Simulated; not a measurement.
# Pb4Te2S3, a composed functional: a self-consistent calculation at fixed positions

Program: an electronic-structure code (development build), plane waves with its own PAW datasets. The cell is a known structure type with other elements put in, then strained and with its atoms displaced. It was generated, and needn't be a real material.

## Input

Lengths are in Å, energies in eV and positions fractional. Keys for the starting density, mixing and convergence are left out.

```yaml
crystal:
  lattice:
    - [2.107131, 3.515894, -0.01798]
    - [-2.177576, 3.556565, -0.047947]
    - [0.119247, -0.151462, 16.308613]
  atoms:
    - { symbol: Pb, position: [0.089173, 0.957717, 0.206844] }
    - { symbol: Pb, position: [0.028654, 0.029194, 0.797876] }
    - { symbol: Pb, position: [0.306758, 0.328842, 0.600218] }
    - { symbol: Pb, position: [0.730574, 0.633957, 0.395433] }
    - { symbol: Te, position: [0.362488, 0.310595, 0.911902] }
    - { symbol: Te, position: [0.580396, 0.681249, 0.104948] }
    - { symbol: S, position: [0.333353, 0.349881, 0.291846] }
    - { symbol: S, position: [0.636488, 0.705584, 0.708635] }
    - { symbol: S, position: [0.993805, 0.989139, 0.519749] }
kpoints:
  mp_grid: { grid: [3, 3, 1], shift: [0, 0, 0] }
magnetization:
  spin_polarized: false
scf:
  occupations: { method: fermi_dirac }
hamiltonian:
  pseudopotentials: { kind: paw }
  xc:
    exchange: pbe
    correlation: pbe
    exx: { coeff: 0.351, omega: 0.154 }
basis:
  ecutwfc: 420
```

## Result

The hybrid ran on the mesh above. Its free energy and density were then corrected to a 5×5×2 mesh, by adding the change that a PBE run showed between the two meshes.

- Free energy: -64326.8932 eV per cell, -7147.4326 eV per atom (its zero depends on the PAW datasets)
- Valence electrons: 106
- k-points at the start of the run: 5
- Spin: not polarised

Electrons near each atom are the smooth valence density's integral over a sphere (radii in Å: Pb 1.40, Te 1.40, S 1.32). The spheres may overlap, only waves up to 11 Å⁻¹ are summed, and the values aren't ionic charges.

| Atom | Electrons |
|---|---|
| Pb 1 | 12.19 |
| Pb 2 | 11.94 |
| Pb 3 | 11.91 |
| Pb 4 | 11.83 |
| Te 5 | 14.03 |
| Te 6 | 14.22 |
| S 7 | 5.36 |
| S 8 | 5.31 |
| S 9 | 5.33 |

Long-wave Fourier components of the smooth valence density, as its integral over the cell times exp(-iG·r), in electrons:

| h k l | d, Å | Re | Im |
|---|---|---|---|
| 0 0 1 | 16.305 | 2.83 | -1.03 |
| 0 0 2 | 8.153 | -7.96 | -1.61 |
| 0 0 3 | 5.435 | -13.3 | 3.86 |
| 0 0 4 | 4.076 | -18.2 | 0.49 |
| 0 1 0 | 3.696 | -0.92 | 0.11 |
| 1 0 0 | 3.633 | -5.12 | -8.95 |
| 0 1 -1 | 3.621 | -14.5 | -3.24 |
| 0 1 1 | 3.587 | 20.8 | 3.32 |
| 1 0 1 | 3.548 | 1.38 | -2.89 |
| 1 0 -1 | 3.544 | -17.1 | -6.64 |
| 1 1 0 | 3.535 | -0.57 | -6.13 |
| 1 1 -1 | 3.468 | 19.3 | -0.17 |
| 1 1 1 | 3.442 | -6.72 | -4.73 |
| 0 1 -2 | 3.394 | -23.2 | -1.78 |

This state isn't known to be the ground state.
